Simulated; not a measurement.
# O6Ho2La6, PBE: a self-consistent calculation at fixed positions

Program: an electronic-structure code (development build), plane waves with its own PAW datasets. The cell is disordered. It was generated, and needn't be a real material.

## Input

Lengths are in Å, energies in eV and positions fractional. Keys for the starting density, mixing and convergence are left out.

```yaml
crystal:
  lattice:
    - [6.327138, 0.758324, -0.57557]
    - [-0.289884, 5.882056, 0.236645]
    - [-0.013149, -0.521722, 7.17073]
  atoms:
    - { symbol: O, position: [0.042955, 0.409695, 0.489497] }
    - { symbol: O, position: [0.952028, 0.568918, 0.125886] }
    - { symbol: O, position: [0.629133, 0.148248, 0.912592] }
    - { symbol: O, position: [0.880863, 0.925003, 0.248401] }
    - { symbol: O, position: [0.347086, 0.974141, 0.573144] }
    - { symbol: O, position: [0.534719, 0.633609, 0.287589] }
    - { symbol: Ho, position: [0.193185, 0.708742, 0.363329] }
    - { symbol: Ho, position: [0.729597, 0.301773, 0.2078] }
    - { symbol: La, position: [0.715417, 0.571155, 0.589976] }
    - { symbol: La, position: [0.282866, 0.317501, 0.815616] }
    - { symbol: La, position: [0.120423, 0.820769, 0.940026] }
    - { symbol: La, position: [0.908303, 0.05795, 0.571873] }
    - { symbol: La, position: [0.624278, 0.756639, 0.995144] }
    - { symbol: La, position: [0.264537, 0.199315, 0.24735] }
kpoints:
  mp_grid: { grid: [3, 3, 3], shift: [0.5, 0.5, 0.0] }
magnetization:
  spin_polarized: false
scf:
  occupations: { method: fermi_dirac }
  lower_state_search: "off"
hamiltonian:
  pseudopotentials: { kind: paw }
  xc: pbe
basis:
  ecutwfc: 420
```

## Result

- Free energy: -63547.3093 eV per cell, -4539.0935 eV per atom (its zero depends on the PAW datasets)
- Energy extrapolated to zero smearing: -63546.6227 eV per cell
- Valence electrons: 144
- k-points at the start of the run: 14
- Spin: not polarised

Electrons near each atom are the smooth valence density's integral over a sphere (radii in Å: O 0.95, Ho 1.40, La 1.40). The spheres may overlap, only waves up to 11 Å⁻¹ are summed, and the values aren't ionic charges.

| Atom | Electrons |
|---|---|
| O 1 | 5.65 |
| O 2 | 5.65 |
| O 3 | 5.58 |
| O 4 | 5.62 |
| O 5 | 5.51 |
| O 6 | 5.66 |
| Ho 7 | 19.25 |
| Ho 8 | 19.23 |
| La 9 | 8.44 |
| La 10 | 8.39 |
| La 11 | 8.55 |
| La 12 | 8.51 |
| La 13 | 8.44 |
| La 14 | 8.42 |

Long-wave Fourier components of the smooth valence density, as its integral over the cell times exp(-iG·r), in electrons:

| h k l | d, Å | Re | Im |
|---|---|---|---|
| 0 0 1 | 7.151 | -5.25 | -31.6 |
| 1 0 0 | 6.354 | 9.43 | 1.98 |
| 0 1 0 | 5.879 | -6.78 | 3.87 |
| 1 0 -1 | 5.000 | -15.9 | 18.4 |
| 0 1 -1 | 4.600 | 0.12 | -17.0 |
| 1 0 1 | 4.534 | -4.06 | 7.20 |
| 0 1 1 | 4.485 | 5.50 | 4.80 |
| 1 1 0 | 4.458 | 17.4 | 1.60 |
| 1 -1 0 | 4.185 | -16.1 | -10.8 |
| 1 1 -1 | 3.943 | -7.67 | 28.4 |
| 1 -1 -1 | 3.687 | 8.54 | -23.0 |
| 1 1 1 | 3.641 | -4.17 | -12.8 |
| 0 0 2 | 3.576 | -8.67 | 4.44 |
| 1 -1 1 | 3.541 | -0.85 | 11.9 |

This state isn't known to be the ground state.
